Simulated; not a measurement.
# HoZn5, PBE: a self-consistent calculation at fixed positions

Program: an electronic-structure code (development build), plane waves with its own PAW datasets. The cell is a known structure type with other elements put in, then strained and with its atoms displaced. It was generated, and needn't be a real material.

## Input

Lengths are in Å, energies in eV and positions fractional. Keys for the starting density, mixing and convergence are left out.

```yaml
crystal:
  lattice:
    - [2.879711, 4.910361, -0.126452]
    - [-2.535211, 4.711463, -0.05164]
    - [-0.058108, -0.079864, 4.176662]
  atoms:
    - { symbol: Ho, position: [0.000142, 0.975934, 0.007819] }
    - { symbol: Zn, position: [0.354779, 0.313906, 0.004265] }
    - { symbol: Zn, position: [0.670485, 0.639497, 0.943635] }
    - { symbol: Zn, position: [0.503855, 0.504406, 0.500808] }
    - { symbol: Zn, position: [0.495077, 0.994941, 0.506403] }
    - { symbol: Zn, position: [0.025583, 0.498428, 0.490363] }
kpoints:
  mp_grid: { grid: [4, 4, 4], shift: [0.0, 0.5, 0.5] }
magnetization:
  spin_polarized: false
scf:
  occupations: { method: fermi_dirac }
  lower_state_search: "off"
hamiltonian:
  pseudopotentials: { kind: paw }
  xc: pbe
basis:
  ecutwfc: 420
```

## Result

- Free energy: -27913.4190 eV per cell, -4652.2365 eV per atom (its zero depends on the PAW datasets)
- Energy extrapolated to zero smearing: -27913.0433 eV per cell
- Valence electrons: 81
- k-points at the start of the run: 32
- Spin: not polarised

Electrons near each atom are the smooth valence density's integral over a sphere (radii in Å: Ho 1.40, Zn 1.40). The spheres may overlap, only waves up to 11 Å⁻¹ are summed, and the values aren't ionic charges.

| Atom | Electrons |
|---|---|
| Ho 1 | 18.87 |
| Zn 2 | 11.43 |
| Zn 3 | 11.39 |
| Zn 4 | 11.39 |
| Zn 5 | 11.41 |
| Zn 6 | 11.30 |

Long-wave Fourier components of the smooth valence density, as its integral over the cell times exp(-iG·r), in electrons:

| h k l | d, Å | Re | Im |
|---|---|---|---|
| 1 0 0 | 4.859 | -4.39 | -0.84 |
| 1 1 0 | 4.799 | -1.93 | 2.37 |
| 0 1 0 | 4.570 | -3.83 | 1.52 |
| 0 0 1 | 4.173 | 5.82 | 2.20 |
| 1 0 -1 | 3.233 | 16.8 | 4.69 |
| 1 1 -1 | 3.207 | 12.1 | 3.29 |
| 1 0 1 | 3.103 | 10.5 | -1.18 |
| 1 1 1 | 3.094 | 18.1 | 0.34 |
| 0 1 1 | 3.089 | 11.3 | -1.74 |
| 0 1 -1 | 3.075 | 16.1 | 1.60 |
| 2 1 0 | 2.844 | 21.2 | 5.67 |
| 1 -1 0 | 2.701 | 20.0 | -4.07 |
| 1 2 0 | 2.670 | 19.2 | 5.80 |
| 2 0 0 | 2.430 | 27.4 | -1.33 |

This state isn't known to be the ground state.
